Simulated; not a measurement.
# Si4Ho2Cr4Ga3Lu, PBE: a self-consistent calculation at fixed positions

Program: an electronic-structure code (development build), plane waves with its own PAW datasets. The cell is a stack of two films. It was generated, and needn't be a real material.

## Input

Lengths are in Å, energies in eV and positions fractional. Keys for the starting density, mixing and convergence are left out.

```yaml
crystal:
  lattice:
    - [4.114647, -0.008795, -0.011056]
    - [-0.008795, 4.076388, 0.029623]
    - [-0.040693, 0.109029, 15.118845]
  atoms:
    - { symbol: Si, position: [0.252535, 0.181598, 0.114237] }
    - { symbol: Si, position: [0.755158, 0.674955, 0.437281] }
    - { symbol: Si, position: [0.736752, 0.66637, 0.293018] }
    - { symbol: Si, position: [0.245836, 0.165881, 0.614563] }
    - { symbol: Ho, position: [0.757816, 0.674331, 0.034632] }
    - { symbol: Ho, position: [0.249228, 0.175724, 0.363892] }
    - { symbol: Cr, position: [0.756496, 0.181323, 0.200864] }
    - { symbol: Cr, position: [0.251172, 0.672447, 0.527085] }
    - { symbol: Cr, position: [0.256243, 0.675177, 0.20084] }
    - { symbol: Cr, position: [0.751237, 0.189131, 0.528016] }
    - { symbol: Ga, position: [0.448298, 0.26647, 0.885107] }
    - { symbol: Ga, position: [0.940989, 0.772034, 0.885438] }
    - { symbol: Ga, position: [0.935518, 0.281005, 0.735127] }
    - { symbol: Lu, position: [0.44147, 0.777571, 0.732158] }
kpoints:
  mp_grid: { grid: [5, 5, 2], shift: [0.0, 0.0, 0.5] }
magnetization:
  spin_polarized: false
scf:
  occupations: { method: fermi_dirac }
  lower_state_search: "off"
hamiltonian:
  pseudopotentials: { kind: paw }
  xc: pbe
basis:
  ecutwfc: 420
```

## Result

- Free energy: -64770.7651 eV per cell, -4626.4832 eV per atom (its zero depends on the PAW datasets)
- Energy extrapolated to zero smearing: -64769.9135 eV per cell
- Valence electrons: 178
- k-points at the start of the run: 25
- Spin: not polarised

Electrons near each atom are the smooth valence density's integral over a sphere (radii in Å: Si 1.40, Ho 1.40, Cr 1.40, Ga 1.40, Lu 1.40). The spheres may overlap, only waves up to 11 Å⁻¹ are summed, and the values aren't ionic charges.

| Atom | Electrons |
|---|---|
| Si 1 | 3.55 |
| Si 2 | 3.85 |
| Si 3 | 3.83 |
| Si 4 | 3.87 |
| Ho 5 | 19.05 |
| Ho 6 | 18.96 |
| Cr 7 | 13.48 |
| Cr 8 | 13.47 |
| Cr 9 | 13.49 |
| Cr 10 | 13.45 |
| Ga 11 | 11.84 |
| Ga 12 | 12.08 |
| Ga 13 | 12.21 |
| Lu 14 | 23.02 |

Long-wave Fourier components of the smooth valence density, as its integral over the cell times exp(-iG·r), in electrons:

| h k l | d, Å | Re | Im |
|---|---|---|---|
| 0 0 1 | 15.117 | -1.45 | 7.40 |
| 0 0 2 | 7.559 | -13.0 | 1.13 |
| 0 0 3 | 5.039 | -12.8 | -6.86 |
| 1 0 0 | 4.115 | -8.33 | -2.62 |
| 0 1 0 | 4.076 | 0.13 | 8.53 |
| 1 0 -1 | 3.975 | 4.99 | 33.4 |
| 1 0 1 | 3.965 | -1.58 | 15.5 |
| 0 1 1 | 3.950 | -24.4 | 19.6 |
| 0 1 -1 | 3.921 | 4.70 | 20.7 |
| 0 0 4 | 3.779 | 23.2 | 7.05 |
| 1 0 -2 | 3.622 | -5.74 | 16.3 |
| 0 1 2 | 3.610 | 7.53 | 12.4 |
| 1 0 2 | 3.606 | 23.9 | 19.8 |
| 0 1 -2 | 3.566 | -25.0 | -2.84 |

This state isn't known to be the ground state.
